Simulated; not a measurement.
# PO3, PBE: a self-consistent calculation at fixed positions

Program: an electronic-structure code (development build), plane waves with its own PAW datasets. The system is an isolated atom, molecule or cluster in a periodic box.

## Input

Lengths are in Å, energies in eV and positions fractional. Keys for the starting density, mixing and convergence are left out.

```yaml
crystal:
  lattice:
    - [10.255846, 0.0, 0.0]
    - [0.0, 10.255846, 0.0]
    - [0.0, 0.0, 10.255846]
  atoms:
    - { symbol: P, position: [0.5, 0.5, 0.5], spin: 0.25 }
    - { symbol: O, position: [0.632430812, 0.5, 0.554404804], spin: 0.25 }
    - { symbol: O, position: [0.433784594, 0.614688448, 0.554404804], spin: 0.25 }
    - { symbol: O, position: [0.433784594, 0.385311552, 0.554404804], spin: 0.25 }
kpoints:
  mp_grid: { grid: [1, 1, 1], shift: [0.0, 0.0, 0.0] }
magnetization:
  spin_polarized: true
scf:
  occupations: { method: fermi_dirac }
hamiltonian:
  pseudopotentials: { kind: paw }
  xc: pbe
basis:
  ecutwfc: 420
```

## Result

- Free energy: -2452.8892 eV per cell, -613.2223 eV per atom (its zero depends on the PAW datasets)
- Energy extrapolated to zero smearing: -2452.8863 eV per cell
- Valence electrons: 23
- k-points at the start of the run: 1
- Spin: collinear
- Total spin moment of the cell: about 1.0 μB

Electrons near each atom are the smooth valence density's integral over a sphere (radii in Å: P 1.39, O 0.95). The spheres may overlap, only waves up to 11 Å⁻¹ are summed, and the values aren't ionic charges. The spin moments are the program's own, from other spheres that don't overlap.

| Atom | Electrons | Spin moment, μB |
|---|---|---|
| P 1 | 9.26 | -0.01 |
| O 2 | 5.74 | 0.25 |
| O 3 | 5.74 | 0.25 |
| O 4 | 5.74 | 0.25 |

Long-wave Fourier components of the smooth valence density, as its integral over the cell times exp(-iG·r), in electrons:

| h k l | d, Å | Re | Im |
|---|---|---|---|
| 0 0 1 | 10.256 | -21.1 | 6.12 |
| 0 1 0 | 10.256 | -19.0 | 0.00 |
| 1 0 0 | 10.256 | -19.0 | -0.43 |
| 0 1 1 | 7.252 | 17.4 | -4.96 |
| 0 1 -1 | 7.252 | 17.4 | 4.96 |
| 1 0 1 | 7.252 | 17.5 | -4.57 |
| 1 0 -1 | 7.252 | 17.3 | 5.35 |
| 1 1 0 | 7.252 | 15.5 | -0.79 |
| 1 -1 0 | 7.252 | 15.5 | -0.79 |
| 1 1 1 | 5.921 | -14.0 | 4.68 |
| 1 1 -1 | 5.921 | -14.5 | -3.23 |
| 1 -1 1 | 5.921 | -14.0 | 4.68 |
| 1 -1 -1 | 5.921 | -14.5 | -3.23 |
| 0 0 2 | 5.128 | 16.0 | -10.5 |

This state isn't known to be the ground state.
